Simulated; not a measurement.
# Ba2CaOsO6, r2SCAN: a self-consistent calculation at fixed positions

Program: an electronic-structure code (development build), plane waves with its own PAW datasets. The cell is disordered. It was generated, and needn't be a real material.

## Input

Lengths are in Å, energies in eV and positions fractional. Keys for the starting density, mixing and convergence are left out.

```yaml
crystal:
  lattice:
    - [5.813288, -0.335226, 0.588565]
    - [-0.937795, 6.148373, 0.203426]
    - [-0.253926, -0.038064, 4.685026]
  atoms:
    - { symbol: Ba, position: [0.764072, 0.703647, 0.859389] }
    - { symbol: Ba, position: [0.994588, 0.364656, 0.360715] }
    - { symbol: Ca, position: [0.360082, 0.914426, 0.526073] }
    - { symbol: Os, position: [0.56013, 0.195403, 0.995692] }
    - { symbol: O, position: [0.215396, 0.798498, 0.011573] }
    - { symbol: O, position: [0.186458, 0.056285, 0.120772] }
    - { symbol: O, position: [0.438735, 0.577977, 0.282964] }
    - { symbol: O, position: [0.329169, 0.457399, 0.924138] }
    - { symbol: O, position: [0.360504, 0.292374, 0.638409] }
    - { symbol: O, position: [0.978186, 0.122069, 0.90014] }
kpoints:
  mp_grid: { grid: [3, 3, 4], shift: [0.5, 0.5, 0.0] }
magnetization:
  spin_polarized: false
scf:
  occupations: { method: fermi_dirac }
  lower_state_search: "off"
hamiltonian:
  pseudopotentials: { kind: paw }
  xc: r2scan
basis:
  ecutwfc: 500
```

## Result

- Free energy: -28548.2515 eV per cell, -2854.8252 eV per atom (its zero depends on the PAW datasets)
- Energy extrapolated to zero smearing: -28548.1591 eV per cell
- Valence electrons: 82
- k-points at the start of the run: 19
- Spin: not polarised

Electrons near each atom are the smooth valence density's integral over a sphere (radii in Å: Ba 1.40, Ca 1.40, Os 1.40, O 0.95). The spheres may overlap, only waves up to 11 Å⁻¹ are summed, and the values aren't ionic charges.

| Atom | Electrons |
|---|---|
| Ba 1 | 7.42 |
| Ba 2 | 7.41 |
| Ca 3 | 8.51 |
| Os 4 | 14.53 |
| O 5 | 5.47 |
| O 6 | 5.48 |
| O 7 | 5.48 |
| O 8 | 5.42 |
| O 9 | 5.49 |
| O 10 | 5.47 |

Long-wave Fourier components of the smooth valence density, as the integral over the cell of the density times exp(-iG·r), in electrons:

| h k l | d, Å | Re | Im |
|---|---|---|---|
| 0 1 0 | 6.088 | 3.85 | -12.0 |
| 1 0 0 | 5.722 | -12.8 | -15.0 |
| 0 0 1 | 4.682 | 18.9 | 1.92 |
| 1 -1 0 | 4.675 | 0.42 | -6.05 |
| 1 1 0 | 3.799 | 4.19 | -0.40 |
| 0 1 1 | 3.792 | 5.72 | -3.45 |
| 1 0 1 | 3.725 | -4.99 | 2.04 |
| 0 1 -1 | 3.636 | 3.04 | -8.45 |
| 1 0 -1 | 3.530 | 2.53 | 4.65 |
| 1 -1 1 | 3.328 | 5.99 | -1.09 |
| 1 -1 -1 | 3.289 | 0.30 | -12.0 |
| 1 1 1 | 3.046 | 1.88 | 6.62 |
| 0 2 0 | 3.044 | -5.34 | -3.28 |
| 1 -2 0 | 2.949 | -7.22 | -9.46 |

This state isn't known to be the ground state.
